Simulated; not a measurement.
# As2SbSe4, a composed functional: a self-consistent calculation at fixed positions

Program: an electronic-structure code (development build), plane waves with its own PAW datasets. The cell is a known structure type with other elements put in, at an estimated volume. It was generated, and needn't be a real material.

## Input

Lengths are in Å, energies in eV and positions fractional. Keys for the starting density, mixing and convergence are left out.

```yaml
crystal:
  lattice:
    - [0.0, 5.865757, 0.0]
    - [5.865757, 0.0, 0.0]
    - [2.932878, 2.932878, -5.518415]
  atoms:
    - { symbol: As, position: [0.75, 0.25, 0.5] }
    - { symbol: Sb, position: [0.0, 0.0, 0.0] }
    - { symbol: Se, position: [0.403, 0.413, 0.724] }
    - { symbol: Se, position: [0.587, 0.127, 0.276] }
    - { symbol: Se, position: [0.873, 0.863, 0.724] }
    - { symbol: Se, position: [0.137, 0.597, 0.276] }
    - { symbol: As, position: [0.5, 0.5, 0.0] }
kpoints:
  mp_grid: { grid: [4, 4, 3], shift: [0.5, 0.5, 0.0] }
magnetization:
  spin_polarized: false
scf:
  occupations: { method: fermi_dirac }
  lower_state_search: "off"
hamiltonian:
  pseudopotentials: { kind: paw }
  xc: { exchange: r2scan, correlation: pbe }
basis:
  ecutwfc: 500
```

## Result

- Free energy: -38134.0055 eV per cell, -5447.7151 eV per atom (its zero depends on the PAW datasets)
- Energy extrapolated to zero smearing: -38133.9663 eV per cell
- Valence electrons: 109
- k-points at the start of the run: 24
- Spin: not polarised

Electrons near each atom are the smooth valence density's integral over a sphere (radii in Å: As 1.40, Sb 1.40, Se 1.40). The spheres may overlap, only waves up to 11 Å⁻¹ are summed, and the values aren't ionic charges.

| Atom | Electrons |
|---|---|
| As 1 | 14.04 |
| Sb 2 | 12.97 |
| Se 3 | 15.09 |
| Se 4 | 15.09 |
| Se 5 | 15.09 |
| Se 6 | 15.09 |
| As 7 | 14.09 |

Long-wave Fourier components of the smooth valence density, as its integral over the cell times exp(-iG·r), in electrons:

| h k l | d, Å | Re | Im |
|---|---|---|---|
| 0 0 1 | 5.518 | 3.17 | 0.00 |
| 0 1 0 | 5.180 | -5.14 | -11.4 |
| 0 1 1 | 5.180 | -5.15 | 11.4 |
| 1 0 0 | 5.180 | -5.14 | 11.4 |
| 1 0 1 | 5.180 | -5.15 | -11.4 |
| 1 1 1 | 4.148 | 11.6 | 0.00 |
| 1 -1 0 | 4.148 | 11.6 | 0.00 |
| 1 1 2 | 3.316 | 30.5 | -44.9 |
| 1 -1 1 | 3.316 | 30.5 | 44.9 |
| 1 -1 -1 | 3.316 | 30.5 | -44.9 |
| 1 1 0 | 3.316 | 30.5 | 44.9 |
| 0 1 2 | 3.117 | 3.64 | -10.8 |
| 0 1 -1 | 3.117 | 3.64 | 10.8 |
| 1 0 2 | 3.117 | 3.64 | 10.8 |

This state isn't known to be the ground state.
